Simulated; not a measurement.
# Cu2HfO2, r2SCAN with spin-orbit coupling: a self-consistent calculation at fixed positions

Program: an electronic-structure code (development build), plane waves with its own PAW datasets. The cell is a known structure type with other elements put in, then strained and with its atoms displaced. It was generated, and needn't be a real material.

## Input

Lengths are in Å, energies in eV and positions fractional. Keys for the starting density, mixing and convergence are left out.

```yaml
crystal:
  lattice:
    - [1.717022, 2.967332, -0.000569]
    - [-1.714035, 2.965607, -0.000361]
    - [-0.000345, -0.000889, 5.686483]
  atoms:
    - { symbol: Cu, position: [0.342561, 0.316584, 0.395523], spin: 1, spin_axis: [-6.0e-05, -0.00016, 1.0] }
    - { symbol: Cu, position: [0.590785, 0.648172, 0.582577], spin: 1, spin_axis: [-6.0e-05, -0.00016, 1.0] }
    - { symbol: Hf, position: [0.025476, 0.916819, 0.011258] }
    - { symbol: O, position: [0.360506, 0.333842, 0.717055] }
    - { symbol: O, position: [0.633402, 0.712335, 0.246059] }
kpoints:
  mp_grid: { grid: [6, 6, 3], shift: [0.5, 0.5, 0.5] }
magnetization:
  noncollinear: true
  spin_orbit: true
scf:
  occupations: { method: fermi_dirac, width: 0.1015 }
hamiltonian:
  pseudopotentials: { kind: paw_fr }
  xc: r2scan
basis:
  ecutwfc: 500
```

## Result

- Free energy: -30100.5873 eV per cell, -6020.1175 eV per atom (its zero depends on the PAW datasets)
- Energy extrapolated to zero smearing: -30100.5366 eV per cell
- Valence electrons: 76
- k-points at the start of the run: 108
- Spin: spinor wavefunctions
- Total spin moment of the cell: about (0.0, 0.0, 0.1) μB

Electrons near each atom are the smooth valence density's integral over a sphere (radii in Å: Cu 1.40, Hf 1.40, O 0.95). The spheres may overlap, only waves up to 11 Å⁻¹ are summed, and the values aren't ionic charges. The spin moments are the program's own, under a smooth weight round each atom that overlaps its neighbours', so an atom can show some of a neighbour's spin and they needn't add up to the total.

| Atom | Electrons | Spin moment (x, y, z), μB |
|---|---|---|
| Cu 1 | 19.63 | 0.00, 0.00, 0.01 |
| Cu 2 | 19.67 | 0.00, 0.00, 0.01 |
| Hf 3 | 23.82 | 0.00, 0.00, 0.02 |
| O 4 | 5.75 | 0.00, 0.00, 0.01 |
| O 5 | 5.75 | 0.00, 0.00, 0.01 |

Long-wave Fourier components of the smooth valence density, as its integral over the cell times exp(-iG·r), in electrons:

| h k l | d, Å | Re | Im |
|---|---|---|---|
| 0 0 1 | 5.686 | -7.31 | -3.73 |
| 1 0 0 | 2.971 | -9.02 | -7.23 |
| 0 1 0 | 2.969 | -3.05 | 7.38 |
| 1 1 0 | 2.966 | 5.22 | 4.39 |
| 0 0 2 | 2.843 | 19.3 | -2.86 |
| 1 0 -1 | 2.634 | 36.8 | 2.86 |
| 1 0 1 | 2.633 | 27.2 | -1.22 |
| 0 1 -1 | 2.632 | 30.6 | 11.7 |
| 0 1 1 | 2.632 | 20.3 | 6.37 |
| 1 1 -1 | 2.630 | 12.7 | 2.63 |
| 1 1 1 | 2.630 | 27.1 | 12.4 |
| 1 0 -2 | 2.055 | -4.13 | -2.84 |
| 1 0 2 | 2.054 | 23.3 | 0.02 |
| 0 1 -2 | 2.054 | -10.2 | 7.09 |

This state isn't known to be the ground state.
